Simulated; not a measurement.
# O4Hg2Cs4, PBE: a self-consistent calculation at fixed positions

Program: an electronic-structure code (development build), plane waves with its own PAW datasets. The cell is a slab in vacuum. It was generated, and needn't be a real material.

## Input

Lengths are in Å, energies in eV and positions fractional. Keys for the starting density, mixing and convergence are left out.

```yaml
crystal:
  lattice:
    - [7.713136, 0.0, 0.0]
    - [1.255463, 4.138998, 0.0]
    - [0.0, 0.0, 17.207519]
  atoms:
    - { symbol: O, position: [0.678839, 0.139684, 0.085363] }
    - { symbol: O, position: [0.500983, 0.235224, 0.322667] }
    - { symbol: O, position: [0.180101, 0.906369, 0.147177] }
    - { symbol: O, position: [0.990407, 0.081573, 0.383315] }
    - { symbol: Hg, position: [0.906499, 0.042497, 0.113997] }
    - { symbol: Hg, position: [0.737492, 0.201228, 0.338082] }
    - { symbol: Cs, position: [0.275815, 0.322016, 0.040318] }
    - { symbol: Cs, position: [0.143098, 0.463734, 0.274323] }
    - { symbol: Cs, position: [0.550952, 0.74585, 0.200402] }
    - { symbol: Cs, position: [0.375468, 0.865575, 0.437332] }
kpoints:
  mp_grid: { grid: [3, 4, 1], shift: [0.5, 0.5, 0.0] }
magnetization:
  spin_polarized: false
scf:
  occupations: { method: fermi_dirac }
  lower_state_search: "off"
hamiltonian:
  pseudopotentials: { kind: paw }
  xc: pbe
basis:
  ecutwfc: 420
```

## Result

- Free energy: -52577.5102 eV per cell, -5257.7510 eV per atom (its zero depends on the PAW datasets)
- Energy extrapolated to zero smearing: -52577.5100 eV per cell
- Valence electrons: 100
- k-points at the start of the run: 6
- Spin: not polarised

Electrons near each atom are the smooth valence density's integral over a sphere (radii in Å: O 0.95, Hg 1.40, Cs 1.40). The spheres may overlap, only waves up to 11 Å⁻¹ are summed, and the values aren't ionic charges.

| Atom | Electrons |
|---|---|
| O 1 | 5.74 |
| O 2 | 5.73 |
| O 3 | 5.55 |
| O 4 | 5.52 |
| Hg 5 | 19.18 |
| Hg 6 | 19.12 |
| Cs 7 | 6.70 |
| Cs 8 | 6.72 |
| Cs 9 | 6.73 |
| Cs 10 | 6.69 |

Long-wave Fourier components of the smooth valence density, as its integral over the cell times exp(-iG·r), in electrons:

| h k l | d, Å | Re | Im |
|---|---|---|---|
| 0 0 1 | 17.207 | 7.91 | -69.3 |
| 0 0 2 | 8.604 | -9.04 | -2.55 |
| 1 0 0 | 7.381 | 5.25 | 13.1 |
| 1 0 1 | 6.783 | 23.5 | -5.28 |
| 1 0 -1 | 6.783 | -3.34 | 2.38 |
| 0 0 3 | 5.736 | 11.2 | -28.3 |
| 1 0 2 | 5.602 | -2.01 | -19.9 |
| 1 0 -2 | 5.602 | 6.00 | 4.58 |
| 1 0 3 | 4.529 | 1.41 | -0.89 |
| 1 0 -3 | 4.529 | -14.3 | 21.1 |
| 0 0 4 | 4.302 | -29.9 | -19.8 |
| 1 1 0 | 4.162 | 31.0 | 11.9 |
| 0 1 0 | 4.139 | 28.6 | -24.6 |
| 1 1 1 | 4.045 | 9.73 | -15.3 |

This state isn't known to be the ground state.
